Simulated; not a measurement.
# Ga16N15C, r2SCAN: a self-consistent calculation at fixed positions

Program: an electronic-structure code (development build), plane waves with its own PAW datasets. The cell is a crystal's, with a point defect. It was generated, and needn't be a real material.

## Input

Lengths are in Å, energies in eV and positions fractional. Keys for the starting density, mixing and convergence are left out.

```yaml
crystal:
  lattice:
    - [6.35838657, 0.0, 0.0]
    - [-3.17919329, 5.5065243, 0.0]
    - [0.0, 0.0, 10.26879432]
  atoms:
    - { symbol: Ga, position: [0.166666667, 0.833333333, 0.0] }
    - { symbol: Ga, position: [0.166666667, 0.833333333, 0.5] }
    - { symbol: Ga, position: [0.168359453, 0.334179726, 0.000307241] }
    - { symbol: Ga, position: [0.166666667, 0.333333333, 0.5] }
    - { symbol: Ga, position: [0.665820274, 0.831640547, 0.000307241] }
    - { symbol: Ga, position: [0.666666667, 0.833333333, 0.5] }
    - { symbol: Ga, position: [0.665820274, 0.334179726, 0.000307241] }
    - { symbol: Ga, position: [0.666666667, 0.333333333, 0.5] }
    - { symbol: Ga, position: [0.333333333, 0.666666667, 0.25] }
    - { symbol: Ga, position: [0.333333333, 0.666666667, 0.75] }
    - { symbol: Ga, position: [0.333333333, 0.166666667, 0.25] }
    - { symbol: Ga, position: [0.333333333, 0.166666667, 0.75] }
    - { symbol: Ga, position: [0.833333333, 0.666666667, 0.25] }
    - { symbol: Ga, position: [0.833333333, 0.666666667, 0.75] }
    - { symbol: Ga, position: [0.833333333, 0.166666667, 0.25] }
    - { symbol: Ga, position: [0.833333333, 0.166666667, 0.749041677] }
    - { symbol: "N", position: [0.166666667, 0.833333333, 0.1895] }
    - { symbol: "N", position: [0.166666667, 0.833333333, 0.6895] }
    - { symbol: "N", position: [0.166666667, 0.333333333, 0.1895] }
    - { symbol: "N", position: [0.166666667, 0.333333333, 0.6895] }
    - { symbol: "N", position: [0.666666667, 0.833333333, 0.1895] }
    - { symbol: "N", position: [0.666666667, 0.833333333, 0.6895] }
    - { symbol: "N", position: [0.666666667, 0.333333333, 0.1895] }
    - { symbol: "N", position: [0.666666667, 0.333333333, 0.6895] }
    - { symbol: "N", position: [0.333333333, 0.666666667, 0.4395] }
    - { symbol: "N", position: [0.333333333, 0.666666667, 0.9395] }
    - { symbol: "N", position: [0.333333333, 0.166666667, 0.4395] }
    - { symbol: "N", position: [0.333333333, 0.166666667, 0.9395] }
    - { symbol: "N", position: [0.833333333, 0.666666667, 0.4395] }
    - { symbol: "N", position: [0.833333333, 0.666666667, 0.9395] }
    - { symbol: "N", position: [0.833333333, 0.166666667, 0.4395] }
    - { symbol: C, position: [0.833333333, 0.166666667, 0.9395], spin: 0.27 }
kpoints:
  mp_grid: { grid: [3, 3, 2], shift: [0.0, 0.0, 0.5] }
magnetization:
  spin_polarized: true
scf:
  occupations: { method: fermi_dirac }
  lower_state_search: "off"
hamiltonian:
  pseudopotentials: { kind: paw }
  xc: r2scan
basis:
  ecutwfc: 500
```

## Result

- Free energy: -66685.2425 eV per cell, -2083.9138 eV per atom (its zero depends on the PAW datasets)
- Valence electrons: 287
- Spin: collinear

Electrons near each atom are the smooth valence density's integral over a sphere (radii in Å: Ga 1.40, N 1.02, C 1.06). The spheres may overlap, only waves up to 11 Å⁻¹ are summed, and the values aren't ionic charges. The spin moments are the program's own, from other spheres that don't overlap.

| Atom | Electrons | Spin moment, μB |
|---|---|---|
| Ga 1 | 13.02 | 0.00 |
| Ga 2 | 13.04 | 0.00 |
| Ga 3 | 13.07 | 0.00 |
| Ga 4 | 13.04 | 0.00 |
| Ga 5 | 13.07 | 0.00 |
| Ga 6 | 13.04 | 0.00 |
| Ga 7 | 13.07 | 0.00 |
| Ga 8 | 13.04 | 0.00 |
| Ga 9 | 13.04 | 0.00 |
| Ga 10 | 13.03 | 0.00 |
| Ga 11 | 13.04 | 0.00 |
| Ga 12 | 13.03 | 0.00 |
| Ga 13 | 13.04 | 0.00 |
| Ga 14 | 13.03 | 0.00 |
| Ga 15 | 13.02 | 0.00 |
| Ga 16 | 13.09 | 0.00 |
| N 17 | 5.06 | 0.00 |
| N 18 | 5.06 | 0.00 |
| N 19 | 5.05 | 0.01 |
| N 20 | 5.05 | 0.01 |
| N 21 | 5.05 | 0.01 |
| N 22 | 5.05 | 0.01 |
| N 23 | 5.05 | 0.01 |
| N 24 | 5.05 | 0.01 |
| N 25 | 5.06 | 0.00 |
| N 26 | 5.04 | 0.02 |
| N 27 | 5.06 | 0.00 |
| N 28 | 5.04 | 0.02 |
| N 29 | 5.06 | 0.00 |
| N 30 | 5.04 | 0.02 |
| N 31 | 5.06 | 0.00 |
| C 32 | 3.97 | 0.07 |

Long-wave Fourier components of the smooth valence density, as its integral over the cell times exp(-iG·r), in electrons:

| h k l | d, Å | Re | Im |
|---|---|---|---|
| 0 0 1 | 10.269 | -0.99 | -0.43 |
| 0 1 0 | 5.506 | -0.68 | 0.92 |
| 1 0 0 | 5.506 | -0.68 | -0.92 |
| 1 -1 0 | 5.506 | 0.68 | -0.92 |
| 0 0 2 | 5.134 | -0.72 | -0.94 |
| 0 1 1 | 4.853 | -0.98 | 0.77 |
| 0 1 -1 | 4.853 | -0.35 | 1.09 |
| 1 0 1 | 4.853 | -0.35 | -1.09 |
| 1 0 -1 | 4.853 | -0.98 | -0.77 |
| 1 -1 1 | 4.853 | 0.98 | -0.77 |
| 1 -1 -1 | 4.853 | 0.35 | -1.09 |
| 0 1 2 | 3.755 | -1.25 | 0.35 |
| 0 1 -2 | 3.755 | 0.18 | 1.09 |
| 1 0 2 | 3.755 | 0.18 | -1.09 |

This state isn't known to be the ground state.
